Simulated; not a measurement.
# As4BrO5NK, PBE: a self-consistent calculation at fixed positions

Program: an electronic-structure code (development build), plane waves with its own PAW datasets. The cell is a crystal's, with a point defect. It was generated, and needn't be a real material.

## Input

Lengths are in Å, energies in eV and positions fractional. Keys for the starting density, mixing and convergence are left out.

```yaml
crystal:
  lattice:
    - [2.764352, 4.846492, 0.005985]
    - [-2.618633, 4.762361, -0.065266]
    - [0.121505, -0.058366, 8.942404]
  atoms:
    - { symbol: As, position: [0.339823, 0.322031, 0.205057] }
    - { symbol: As, position: [0.670535, 0.66824, 0.204595] }
    - { symbol: As, position: [0.329394, 0.341424, 0.795217] }
    - { symbol: As, position: [0.664715, 0.65959, 0.790885] }
    - { symbol: Br, position: [0.002089, 0.993825, 0.998695] }
    - { symbol: O, position: [0.498464, 0.49009, 0.3168] }
    - { symbol: "N", position: [0.503942, 0.004113, 0.322045] }
    - { symbol: O, position: [0.004578, 0.493851, 0.317434] }
    - { symbol: O, position: [0.000227, 0.497043, 0.685737] }
    - { symbol: O, position: [0.495754, 0.994018, 0.678978] }
    - { symbol: O, position: [0.495962, 0.497857, 0.682354] }
    - { symbol: K, position: [0.997374, 0.00568, 0.504199] }
kpoints:
  mp_grid: { grid: [4, 4, 2], shift: [0.5, 0.5, 0.0] }
magnetization:
  spin_polarized: false
scf:
  occupations: { method: gaussian, width: 0.1962 }
  lower_state_search: "off"
hamiltonian:
  pseudopotentials: { kind: paw }
  xc: pbe
total_charge: 2
basis:
  ecutwfc: 420
```

## Result

- Free energy: -26973.0603 eV per cell, -2247.7550 eV per atom (its zero depends on the PAW datasets)
- Energy extrapolated to zero smearing: -26972.9699 eV per cell
- Valence electrons: 109
- k-points at the start of the run: 16
- Spin: not polarised

Electrons near each atom are the smooth valence density's integral over a sphere (radii in Å: As 1.40, Br 1.40, O 0.95, N 1.02, K 1.40). The spheres may overlap, only waves up to 11 Å⁻¹ are summed, and the values aren't ionic charges.

| Atom | Electrons |
|---|---|
| As 1 | 14.62 |
| As 2 | 14.32 |
| As 3 | 14.44 |
| As 4 | 14.55 |
| Br 5 | 5.80 |
| O 6 | 5.56 |
| N 7 | 4.73 |
| O 8 | 5.58 |
| O 9 | 5.64 |
| O 10 | 5.60 |
| O 11 | 5.63 |
| K 12 | 7.76 |

Long-wave Fourier components of the smooth valence density, as its integral over the cell times exp(-iG·r), in electrons:

| h k l | d, Å | Re | Im |
|---|---|---|---|
| 0 0 1 | 8.939 | -0.69 | 1.36 |
| 1 1 0 | 4.802 | -22.1 | 0.17 |
| 1 0 0 | 4.757 | -22.3 | -0.17 |
| 0 1 0 | 4.633 | -24.4 | -0.97 |
| 0 0 2 | 4.470 | -49.1 | -1.55 |
| 1 1 -1 | 4.254 | -5.46 | -0.27 |
| 1 0 1 | 4.230 | -3.74 | -0.67 |
| 1 1 1 | 4.207 | -3.56 | 0.89 |
| 1 0 -1 | 4.170 | -5.05 | 0.28 |
| 0 1 -1 | 4.164 | -3.09 | 0.93 |
| 0 1 1 | 4.064 | -5.15 | -0.27 |
| 1 1 -2 | 3.294 | 32.3 | -1.20 |
| 1 0 2 | 3.286 | 31.9 | 1.02 |
| 0 1 -2 | 3.266 | 32.8 | 2.06 |

This state isn't known to be the ground state.
